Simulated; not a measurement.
# SeCl2, r2SCAN: a self-consistent calculation at fixed positions

Program: an electronic-structure code (development build), plane waves with its own PAW datasets. The system is an isolated atom, molecule or cluster in a periodic box.

## Input

Lengths are in Å, energies in eV and positions fractional. Keys for the starting density, mixing and convergence are left out.

```yaml
crystal:
  lattice:
    - [11.13386, 0.0, 0.0]
    - [0.0, 14.048879, 0.0]
    - [0.0, 0.0, 10.893656]
  atoms:
    - { symbol: Se, position: [0.504792025, 0.501836514, 0.502687281] }
    - { symbol: Cl, position: [0.448598464, 0.355518204, 0.541509985] }
    - { symbol: Cl, position: [0.551401536, 0.644481796, 0.458490015] }
kpoints:
  mp_grid: { grid: [1, 1, 1], shift: [0.0, 0.0, 0.0] }
magnetization:
  spin_polarized: false
scf:
  occupations: { method: fermi_dirac }
  lower_state_search: "off"
hamiltonian:
  pseudopotentials: { kind: paw }
  xc: r2scan
basis:
  ecutwfc: 500
```

## Result

- Free energy: -7644.0695 eV per cell, -2548.0232 eV per atom (its zero depends on the PAW datasets)
- Energy extrapolated to zero smearing: -7643.9309 eV per cell
- Valence electrons: 30
- k-points at the start of the run: 1
- Spin: not polarised

Electrons near each atom are the smooth valence density's integral over a sphere (radii in Å: Se 1.40, Cl 1.28). The spheres may overlap, only waves up to 11 Å⁻¹ are summed, and the values aren't ionic charges.

| Atom | Electrons |
|---|---|
| Se 1 | 15.02 |
| Cl 2 | 6.18 |
| Cl 3 | 6.23 |

Long-wave Fourier components of the smooth valence density, as its integral over the cell times exp(-iG·r), in electrons:

| h k l | d, Å | Re | Im |
|---|---|---|---|
| 0 1 0 | 14.049 | -23.9 | 0.15 |
| 1 0 0 | 11.134 | -28.0 | 0.45 |
| 0 0 1 | 10.894 | -28.2 | 0.27 |
| 1 1 0 | 8.726 | 19.3 | -0.60 |
| 1 -1 0 | 8.726 | 25.8 | -0.30 |
| 0 1 1 | 8.609 | 25.3 | -0.41 |
| 0 1 -1 | 8.609 | 20.0 | 0.11 |
| 1 0 1 | 7.787 | 27.4 | -0.69 |
| 1 0 -1 | 7.787 | 25.4 | -0.18 |
| 0 2 0 | 7.024 | 11.5 | -0.31 |
| 1 1 1 | 6.810 | -21.4 | 0.83 |
| 1 1 -1 | 6.810 | -15.4 | 0.33 |
| 1 -1 1 | 6.810 | -22.6 | 0.54 |
| 1 -1 -1 | 6.810 | -26.1 | 0.03 |

This state isn't known to be the ground state.
